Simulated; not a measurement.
# PbCsCl3, a composed functional: a self-consistent calculation at fixed positions

Program: an electronic-structure code (development build), plane waves with its own PAW datasets. The cell is a known structure type with other elements put in, at an estimated volume. It was generated, and needn't be a real material.

## Input

Lengths are in Å, energies in eV and positions fractional. Keys for the starting density, mixing and convergence are left out.

```yaml
crystal:
  lattice:
    - [5.420732, 0.0, 0.0]
    - [0.0, 5.420732, 0.0]
    - [0.0, 0.0, 5.420732]
  atoms:
    - { symbol: Pb, position: [0.5, 0.5, 0.5] }
    - { symbol: Cs, position: [0.0, 0.0, 0.0] }
    - { symbol: Cl, position: [0.0, 0.5, 0.5] }
    - { symbol: Cl, position: [0.5, 0.0, 0.5] }
    - { symbol: Cl, position: [0.5, 0.5, 0.0] }
kpoints:
  mp_grid: { grid: [2, 2, 2], shift: [0, 0, 0] }
magnetization:
  spin_polarized: false
scf:
  occupations: { method: gaussian, width: 0.0199 }
hamiltonian:
  pseudopotentials: { kind: paw }
  xc:
    exchange: pbe
    correlation: pbe
    exx: { coeff: 0.342, omega: 0.287 }
basis:
  ecutwfc: 420
```

## Result

The hybrid ran on the mesh above. Its free energy and density were then corrected to a 4×4×4 mesh, by adding the change that a PBE run showed between the two meshes.

- Free energy: -20837.4686 eV per cell, -4167.4937 eV per atom (its zero depends on the PAW datasets)
- Valence electrons: 44
- k-points at the start of the run: 4
- Spin: not polarised

Electrons near each atom are the smooth valence density's integral over a sphere (radii in Å: Pb 1.40, Cs 1.40, Cl 1.28). The spheres may overlap, only waves up to 11 Å⁻¹ are summed, and the values aren't ionic charges.

| Atom | Electrons |
|---|---|
| Pb 1 | 11.93 |
| Cs 2 | 6.68 |
| Cl 3 | 6.28 |
| Cl 4 | 6.28 |
| Cl 5 | 6.28 |

Long-wave Fourier components of the smooth valence density, as its integral over the cell times exp(-iG·r), in electrons:

| h k l | d, Å | Re | Im |
|---|---|---|---|
| 0 0 1 | 5.421 | -10.7 | 0.00 |
| 0 1 0 | 5.421 | -10.7 | 0.00 |
| 1 0 0 | 5.421 | -10.7 | 0.00 |
| 0 1 1 | 3.833 | 8.87 | 0.00 |
| 0 1 -1 | 3.833 | 8.87 | 0.00 |
| 1 0 1 | 3.833 | 8.87 | 0.00 |
| 1 0 -1 | 3.833 | 8.87 | 0.00 |
| 1 1 0 | 3.833 | 8.87 | 0.00 |
| 1 -1 0 | 3.833 | 8.87 | 0.00 |
| 1 1 1 | 3.130 | 6.75 | 0.00 |
| 1 1 -1 | 3.130 | 6.75 | 0.00 |
| 1 -1 1 | 3.130 | 6.75 | 0.00 |
| 1 -1 -1 | 3.130 | 6.75 | 0.00 |
| 0 0 2 | 2.710 | 18.2 | 0.00 |

This state isn't known to be the ground state.
